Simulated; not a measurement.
# S4Br4Sb4, r2SCAN: a self-consistent calculation at fixed positions

Program: an electronic-structure code (development build), plane waves with its own PAW datasets. The cell is a known structure type with other elements put in, at an estimated volume, with no exact symmetry. It was generated, and needn't be a real material.

## Input

Lengths are in Å, energies in eV and positions fractional. Keys for the starting density, mixing and convergence are left out.

```yaml
crystal:
  lattice:
    - [8.22329401, 0.0004002, -0.00046359]
    - [0.0004735, 9.71949894, -0.00193362]
    - [-0.00022288, -0.00078751, 3.95991627]
  atoms:
    - { symbol: S, position: [0.832686, 0.101602, 0.282497] }
    - { symbol: S, position: [0.18145, 0.938672, 0.754777] }
    - { symbol: S, position: [0.331173, 0.412249, 0.235808] }
    - { symbol: S, position: [0.685076, 0.594048, 0.726006] }
    - { symbol: Br, position: [0.501344, 0.839215, 0.211047] }
    - { symbol: Br, position: [0.484066, 0.176186, 0.722839] }
    - { symbol: Br, position: [0.02571, 0.643826, 0.288597] }
    - { symbol: Br, position: [0.992782, 0.346003, 0.731173] }
    - { symbol: Sb, position: [0.106626, 0.134278, 0.290488] }
    - { symbol: Sb, position: [0.861623, 0.843414, 0.778479] }
    - { symbol: Sb, position: [0.632592, 0.325699, 0.279454] }
    - { symbol: Sb, position: [0.383722, 0.666175, 0.768024] }
kpoints:
  mp_grid: { grid: [3, 2, 5], shift: [0.5, 0.5, 0.0] }
magnetization:
  spin_polarized: false
scf:
  occupations: { method: fermi_dirac }
  lower_state_search: "off"
hamiltonian:
  pseudopotentials: { kind: paw }
  xc: r2scan
basis:
  ecutwfc: 500
```

## Result

- Free energy: -40792.9934 eV per cell, -3399.4161 eV per atom (its zero depends on the PAW datasets)
- Energy extrapolated to zero smearing: -40792.9866 eV per cell
- Valence electrons: 112
- k-points at the start of the run: 15
- Spin: not polarised

Electrons near each atom are the smooth valence density's integral over a sphere (radii in Å: S 1.32, Br 1.40, Sb 1.40). The spheres may overlap, only waves up to 11 Å⁻¹ are summed, and the values aren't ionic charges.

| Atom | Electrons |
|---|---|
| S 1 | 5.39 |
| S 2 | 5.18 |
| S 3 | 5.12 |
| S 4 | 5.18 |
| Br 5 | 6.11 |
| Br 6 | 6.10 |
| Br 7 | 5.97 |
| Br 8 | 6.04 |
| Sb 9 | 12.97 |
| Sb 10 | 12.64 |
| Sb 11 | 12.80 |
| Sb 12 | 12.78 |

Long-wave Fourier components of the smooth valence density, as the integral over the cell of the density times exp(-iG·r), in electrons:

| h k l | d, Å | Re | Im |
|---|---|---|---|
| 0 1 0 | 9.720 | 2.41 | -0.76 |
| 1 0 0 | 8.223 | 0.34 | 1.61 |
| 1 1 0 | 6.278 | 16.9 | -2.38 |
| 1 -1 0 | 6.277 | 13.8 | 1.28 |
| 0 2 0 | 4.860 | -18.3 | -2.48 |
| 1 2 0 | 4.184 | -9.41 | -7.34 |
| 1 -2 0 | 4.184 | 22.8 | -2.36 |
| 2 0 0 | 4.112 | 8.55 | 0.78 |
| 0 0 1 | 3.960 | -3.59 | 0.44 |
| 2 1 0 | 3.787 | -25.9 | -3.08 |
| 2 -1 0 | 3.787 | 25.4 | 0.81 |
| 0 1 -1 | 3.668 | 27.6 | 8.08 |
| 0 1 1 | 3.667 | -27.0 | 5.97 |
| 1 0 -1 | 3.568 | -2.26 | 1.44 |

This state isn't known to be the ground state.
